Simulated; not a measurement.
# Tb2In2Ag4, r2SCAN +U: a self-consistent calculation at fixed positions

Program: an electronic-structure code (development build), plane waves with its own PAW datasets. The cell is a slab in vacuum. It was generated, and needn't be a real material.

## Input

Lengths are in Å, energies in eV and positions fractional. Keys for the starting density, mixing and convergence are left out.

```yaml
crystal:
  lattice:
    - [4.869803, 0.0, 0.0]
    - [-2.58558, -4.037702, 0.0]
    - [0.0, 0.0, 23.74990924]
  atoms:
    - { symbol: Tb, position: [0.574642, 0.444057, 0.35789611], spin: 6.0 }
    - { symbol: Tb, position: [0.861874, 0.097306, 0.51592441], spin: -6.0 }
    - { symbol: In, position: [0.189755, 0.846158, 0.44329714] }
    - { symbol: In, position: [0.405608, 0.43996, 0.60275375] }
    - { symbol: Ag, position: [0.488912, 0.46074, 0.47505084] }
    - { symbol: Ag, position: [0.820506, 0.158176, 0.6421039] }
    - { symbol: Ag, position: [0.912351, 0.161888, 0.3828829] }
    - { symbol: Ag, position: [0.188585, 0.800276, 0.56260385] }
kpoints:
  mp_grid: { grid: [5, 5, 1], shift: [0.5, 0.5, 0.0] }
magnetization:
  spin_polarized: true
scf:
  occupations: { method: fermi_dirac }
hamiltonian:
  pseudopotentials: { kind: paw }
  xc: r2scan
  hubbard:
    projectors: all-electron-ortho-atomic
    sites: [{ species: Tb, l: f, u_eff: 2.55 }]
efield:
  axis: 3
  dipole_correction: true
  amplitude: -0.249
basis:
  ecutwfc: 500
```

## Result

- Free energy: -61551.5475 eV per cell, -7693.9434 eV per atom (its zero depends on the PAW datasets)
- Energy extrapolated to zero smearing: -61551.4796 eV per cell
- Valence electrons: 140
- k-points at the start of the run: 13
- Spin: collinear
- Total spin moment of the cell: about 0.0 μB

Electrons near each atom are the smooth valence density's integral over a sphere (radii in Å: Tb 1.40, In 1.40, Ag 1.40). The spheres may overlap, only waves up to 11 Å⁻¹ are summed, and the values aren't ionic charges. The spin moments are the program's own, from other spheres that don't overlap.

| Atom | Electrons | Spin moment, μB |
|---|---|---|
| Tb 1 | 16.72 | 6.08 |
| Tb 2 | 16.85 | -6.08 |
| In 3 | 11.66 | 0.00 |
| In 4 | 11.57 | 0.00 |
| Ag 5 | 18.37 | 0.00 |
| Ag 6 | 18.03 | 0.00 |
| Ag 7 | 18.24 | 0.00 |
| Ag 8 | 18.22 | 0.00 |

Long-wave Fourier components of the smooth valence density, as its integral over the cell times exp(-iG·r), in electrons:

| h k l | d, Å | Re | Im |
|---|---|---|---|
| 0 0 1 | 23.750 | -115 | -3.13 |
| 0 0 2 | 11.875 | 55.4 | 3.31 |
| 0 0 3 | 7.917 | 1.35 | -0.03 |
| 0 0 4 | 5.938 | -26.1 | -4.51 |
| 0 0 5 | 4.750 | 15.5 | 7.11 |
| 1 -1 0 | 4.239 | 10.4 | 13.7 |
| 1 -1 1 | 4.173 | -18.6 | -22.2 |
| 1 -1 -1 | 4.173 | 0.87 | 3.36 |
| 1 0 0 | 4.101 | 2.44 | 9.30 |
| 1 0 1 | 4.041 | 1.62 | 2.88 |
| 1 0 -1 | 4.041 | -6.12 | -7.91 |
| 0 1 0 | 4.038 | 1.34 | -23.1 |
| 1 -1 2 | 3.992 | 16.5 | 16.6 |
| 1 -1 -2 | 3.992 | -5.54 | -17.4 |

This state isn't known to be the ground state. An open f shell has many self-consistent states, and a run often ends in a higher one.
